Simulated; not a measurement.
# Cl2As2Cd2O2, PBE0: a self-consistent calculation at fixed positions

Program: an electronic-structure code (development build), plane waves with its own PAW datasets. The cell is a known structure type with other elements put in, at an estimated volume. It was generated, and needn't be a real material.

## Input

Lengths are in Å, energies in eV and positions fractional. Keys for the starting density, mixing and convergence are left out.

```yaml
crystal:
  lattice:
    - [4.10982, 0.0, 0.0]
    - [0.0, 4.10982, 0.0]
    - [0.0, 0.0, 8.994527]
  atoms:
    - { symbol: Cl, position: [0.25, 0.25, 0.1239] }
    - { symbol: Cl, position: [0.75, 0.75, 0.8761] }
    - { symbol: As, position: [0.25, 0.25, 0.6951] }
    - { symbol: As, position: [0.75, 0.75, 0.3049] }
    - { symbol: Cd, position: [0.75, 0.25, 0.5] }
    - { symbol: Cd, position: [0.25, 0.75, 0.5] }
    - { symbol: O, position: [0.75, 0.25, 0.0] }
    - { symbol: O, position: [0.25, 0.75, 0.0] }
kpoints:
  mp_grid: { grid: [3, 3, 1], shift: [0, 0, 0] }
magnetization:
  spin_polarized: false
scf:
  occupations: { method: fermi_dirac, width: 0.1052 }
hamiltonian:
  pseudopotentials: { kind: paw }
  xc: pbe0
basis:
  ecutwfc: 420
```

## Result

The hybrid ran on the mesh above. Its free energy and density were then corrected to a 5×5×2 mesh, by adding the change that a PBE run showed between the two meshes.

- Free energy: -29508.5171 eV per cell, -3688.5646 eV per atom (its zero depends on the PAW datasets)
- Valence electrons: 96
- k-points at the start of the run: 3
- Spin: not polarised

Electrons near each atom are the smooth valence density's integral over a sphere (radii in Å: Cl 1.28, As 1.40, Cd 1.40, O 0.95). The spheres may overlap, only waves up to 11 Å⁻¹ are summed, and the values aren't ionic charges.

| Atom | Electrons |
|---|---|
| Cl 1 | 5.87 |
| Cl 2 | 5.87 |
| As 3 | 13.77 |
| As 4 | 13.77 |
| Cd 5 | 18.91 |
| Cd 6 | 18.91 |
| O 7 | 5.24 |
| O 8 | 5.24 |

Long-wave Fourier components of the smooth valence density, as its integral over the cell times exp(-iG·r), in electrons:

| h k l | d, Å | Re | Im |
|---|---|---|---|
| 0 0 1 | 8.995 | -26.7 | 0.00 |
| 0 0 2 | 4.497 | 24.6 | 0.00 |
| 0 1 1 | 3.738 | 15.1 | 0.00 |
| 0 1 -1 | 3.738 | -15.1 | 0.00 |
| 1 0 1 | 3.738 | 15.1 | 0.00 |
| 1 0 -1 | 3.738 | -15.1 | 0.00 |
| 0 1 2 | 3.034 | -19.7 | 0.00 |
| 0 1 -2 | 3.034 | 19.7 | 0.00 |
| 1 0 2 | 3.034 | -19.7 | 0.00 |
| 1 0 -2 | 3.034 | 19.7 | 0.00 |
| 0 0 3 | 2.998 | -5.68 | 0.00 |
| 1 1 0 | 2.906 | 8.88 | 0.00 |
| 1 -1 0 | 2.906 | -8.88 | 0.00 |
| 1 1 1 | 2.765 | -15.0 | 0.00 |

This state isn't known to be the ground state.
